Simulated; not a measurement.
# GeCs2F6, LDA: a self-consistent calculation at fixed positions

Program: an electronic-structure code (development build), plane waves with its own PAW datasets. The cell is a slab in vacuum. It was generated, and needn't be a real material.

## Input

Lengths are in Å, energies in eV and positions fractional. Keys for the starting density, mixing and convergence are left out.

```yaml
crystal:
  lattice:
    - [6.520285, 0.0, 0.0]
    - [3.345657, -5.567362, 0.0]
    - [0.0, 0.0, 19.49839986]
  atoms:
    - { symbol: Ge, position: [0.201234, 0.154594, 0.50104988] }
    - { symbol: Cs, position: [0.543032, 0.49165, 0.56406679] }
    - { symbol: Cs, position: [0.840895, 0.834265, 0.43593321] }
    - { symbol: F, position: [0.081521, 0.416391, 0.55538673] }
    - { symbol: F, position: [0.315679, 0.287498, 0.44820683] }
    - { symbol: F, position: [0.315019, 0.892981, 0.44737538] }
    - { symbol: F, position: [0.082752, 0.016205, 0.55325629] }
    - { symbol: F, position: [0.470045, 0.020752, 0.55200622] }
    - { symbol: F, position: [0.914117, 0.29235, 0.44959949] }
kpoints:
  mp_grid: { grid: [3, 3, 1], shift: [0.0, 0.0, 0.0] }
magnetization:
  spin_polarized: false
scf:
  occupations: { method: fermi_dirac, width: 0.0155 }
  lower_state_search: "off"
hamiltonian:
  pseudopotentials: { kind: paw }
  xc: lda
efield:
  axis: 3
  dipole_correction: true
  amplitude: 0.098
basis:
  ecutwfc: 420
```

## Result

- Free energy: -19995.5079 eV per cell, -2221.7231 eV per atom (its zero depends on the PAW datasets)
- Energy extrapolated to zero smearing: -19995.5079 eV per cell
- Valence electrons: 74
- k-points at the start of the run: 5
- Spin: not polarised

Electrons near each atom are the smooth valence density's integral over a sphere (radii in Å: Ge 1.40, Cs 1.40, F 0.96). The spheres may overlap, only waves up to 11 Å⁻¹ are summed, and the values aren't ionic charges.

| Atom | Electrons |
|---|---|
| Ge 1 | 15.44 |
| Cs 2 | 6.66 |
| Cs 3 | 6.66 |
| F 4 | 6.71 |
| F 5 | 6.75 |
| F 6 | 6.72 |
| F 7 | 6.73 |
| F 8 | 6.72 |
| F 9 | 6.68 |

Long-wave Fourier components of the smooth valence density, as its integral over the cell times exp(-iG·r), in electrons:

| h k l | d, Å | Re | Im |
|---|---|---|---|
| 0 0 1 | 19.498 | -69.5 | 0.32 |
| 0 0 2 | 9.749 | 57.0 | -0.55 |
| 0 0 3 | 6.500 | -39.4 | 0.63 |
| 1 1 0 | 5.664 | -13.8 | -18.4 |
| 1 0 0 | 5.589 | 6.43 | -21.1 |
| 0 1 0 | 5.567 | 13.0 | -18.4 |
| 1 1 1 | 5.439 | 14.7 | 19.2 |
| 1 1 -1 | 5.439 | 12.1 | 16.7 |
| 1 0 1 | 5.372 | -5.13 | 18.8 |
| 1 0 -1 | 5.372 | -7.46 | 22.4 |
| 0 1 1 | 5.353 | -11.6 | 16.2 |
| 0 1 -1 | 5.353 | -13.8 | 19.8 |
| 1 1 2 | 4.898 | -14.4 | -18.5 |
| 1 1 -2 | 4.898 | -10.3 | -14.7 |

This state isn't known to be the ground state.
